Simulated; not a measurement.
# AuCa5, a composed functional: a self-consistent calculation at fixed positions

Program: an electronic-structure code (development build), plane waves with its own PAW datasets. The system is an isolated atom, molecule or cluster in a periodic box.

## Input

Lengths are in Å, energies in eV and positions fractional. Keys for the starting density, mixing and convergence are left out.

```yaml
crystal:
  lattice:
    - [13.011197, 0.0, 0.0]
    - [0.0, 10.873415, 0.0]
    - [0.0, 0.0, 10.659718]
  atoms:
    - { symbol: Au, position: [0.545611407, 0.361467432, 0.609630431] }
    - { symbol: Ca, position: [0.450192208, 0.638532568, 0.626871705] }
    - { symbol: Ca, position: [0.697922845, 0.595393037, 0.631286184] }
    - { symbol: Ca, position: [0.302077155, 0.401428738, 0.607265211] }
    - { symbol: Ca, position: [0.678147093, 0.447556811, 0.368713816] }
    - { symbol: Ca, position: [0.432949214, 0.485444108, 0.369097464] }
kpoints:
  mp_grid: { grid: [1, 1, 1], shift: [0.0, 0.0, 0.0] }
magnetization:
  spin_polarized: true
scf:
  occupations: { method: fermi_dirac }
hamiltonian:
  pseudopotentials: { kind: paw }
  xc: { exchange: rpbe, correlation: lyp }
basis:
  ecutwfc: 420
```

## Result

- Free energy: -22256.6231 eV per cell, -3709.4372 eV per atom (its zero depends on the PAW datasets)
- Energy extrapolated to zero smearing: -22256.4762 eV per cell
- Valence electrons: 69
- k-points at the start of the run: 1
- Spin: collinear, with every site's spin moment under 0.01 μB

Electrons near each atom are the smooth valence density's integral over a sphere (radii in Å: Au 1.40, Ca 1.40). The spheres may overlap, only waves up to 11 Å⁻¹ are summed, and the values aren't ionic charges.

| Atom | Electrons |
|---|---|
| Au 1 | 17.73 |
| Ca 2 | 8.42 |
| Ca 3 | 8.35 |
| Ca 4 | 8.37 |
| Ca 5 | 8.36 |
| Ca 6 | 8.43 |

Long-wave Fourier components of the smooth valence density, as its integral over the cell times exp(-iG·r), in electrons:

| h k l | d, Å | Re | Im |
|---|---|---|---|
| 1 0 0 | 13.011 | -45.9 | 7.02 |
| 0 1 0 | 10.873 | -51.3 | -11.0 |
| 0 0 1 | 10.660 | -47.1 | 17.3 |
| 1 1 0 | 8.344 | 31.7 | 3.17 |
| 1 -1 0 | 8.344 | 34.6 | -14.2 |
| 1 0 1 | 8.246 | 32.6 | -16.1 |
| 1 0 -1 | 8.246 | 30.6 | 7.95 |
| 0 1 1 | 7.612 | 35.9 | 0.12 |
| 0 1 -1 | 7.612 | 34.2 | 17.4 |
| 1 1 1 | 6.570 | -25.2 | -2.13 |
| 1 1 -1 | 6.570 | -18.5 | -5.19 |
| 1 -1 1 | 6.570 | -22.9 | 19.2 |
| 1 -1 -1 | 6.570 | -24.7 | 0.86 |
| 2 0 0 | 6.506 | 8.73 | -4.98 |

This state isn't known to be the ground state.
